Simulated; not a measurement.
# MnF2, r2SCAN: a self-consistent calculation at fixed positions

Program: an electronic-structure code (development build), plane waves with its own PAW datasets. The cell is a known structure type with other elements put in, at an estimated volume. It was generated, and needn't be a real material.

## Input

Lengths are in Å, energies in eV and positions fractional. Keys for the starting density, mixing and convergence are left out.

```yaml
crystal:
  lattice:
    - [0.0, 2.507792, 2.507792]
    - [2.507792, 0.0, 2.507792]
    - [2.507792, 2.507792, 0.0]
  atoms:
    - { symbol: Mn, position: [0.0, 0.0, 0.0] }
    - { symbol: F, position: [0.25, 0.25, 0.25] }
    - { symbol: F, position: [0.75, 0.75, 0.75] }
kpoints:
  mp_grid: { grid: [6, 6, 6], shift: [0.0, 0.0, 0.0] }
magnetization:
  spin_polarized: false
scf:
  occupations: { method: fermi_dirac, width: 0.0186 }
  lower_state_search: "off"
hamiltonian:
  pseudopotentials: { kind: paw }
  xc: r2scan
basis:
  ecutwfc: 500
```

## Result

- Free energy: -5521.9785 eV per cell, -1840.6595 eV per atom (its zero depends on the PAW datasets)
- Energy extrapolated to zero smearing: -5521.9757 eV per cell
- Valence electrons: 29
- k-points at the start of the run: 16
- Spin: not polarised

Electrons near each atom are the smooth valence density's integral over a sphere (radii in Å: Mn 1.40, F 0.96). The spheres may overlap, only waves up to 11 Å⁻¹ are summed, and the values aren't ionic charges.

| Atom | Electrons |
|---|---|
| Mn 1 | 14.21 |
| F 2 | 6.74 |
| F 3 | 6.74 |

Long-wave Fourier components of the smooth valence density, as its integral over the cell times exp(-iG·r), in electrons:

| h k l | d, Å | Re | Im |
|---|---|---|---|
| 0 0 1 | 2.896 | 10.1 | 0.00 |
| 0 1 0 | 2.896 | 10.1 | 0.00 |
| 1 0 0 | 2.896 | 10.1 | 0.00 |
| 1 1 1 | 2.896 | 10.1 | 0.00 |
| 0 1 1 | 2.508 | -0.54 | 0.00 |
| 1 0 1 | 2.508 | -0.54 | 0.00 |
| 1 1 0 | 2.508 | -0.54 | 0.00 |
| 0 1 -1 | 1.773 | 13.5 | 0.00 |
| 1 0 -1 | 1.773 | 13.5 | 0.00 |
| 1 1 2 | 1.773 | 13.5 | 0.00 |
| 1 2 1 | 1.773 | 13.5 | 0.00 |
| 1 -1 0 | 1.773 | 13.5 | 0.00 |
| 2 1 1 | 1.773 | 13.5 | 0.00 |
| 0 1 2 | 1.512 | 5.39 | 0.00 |

A later search on this cell and these settings reached a state 1.3 meV per atom lower, so the state above isn't the ground state.
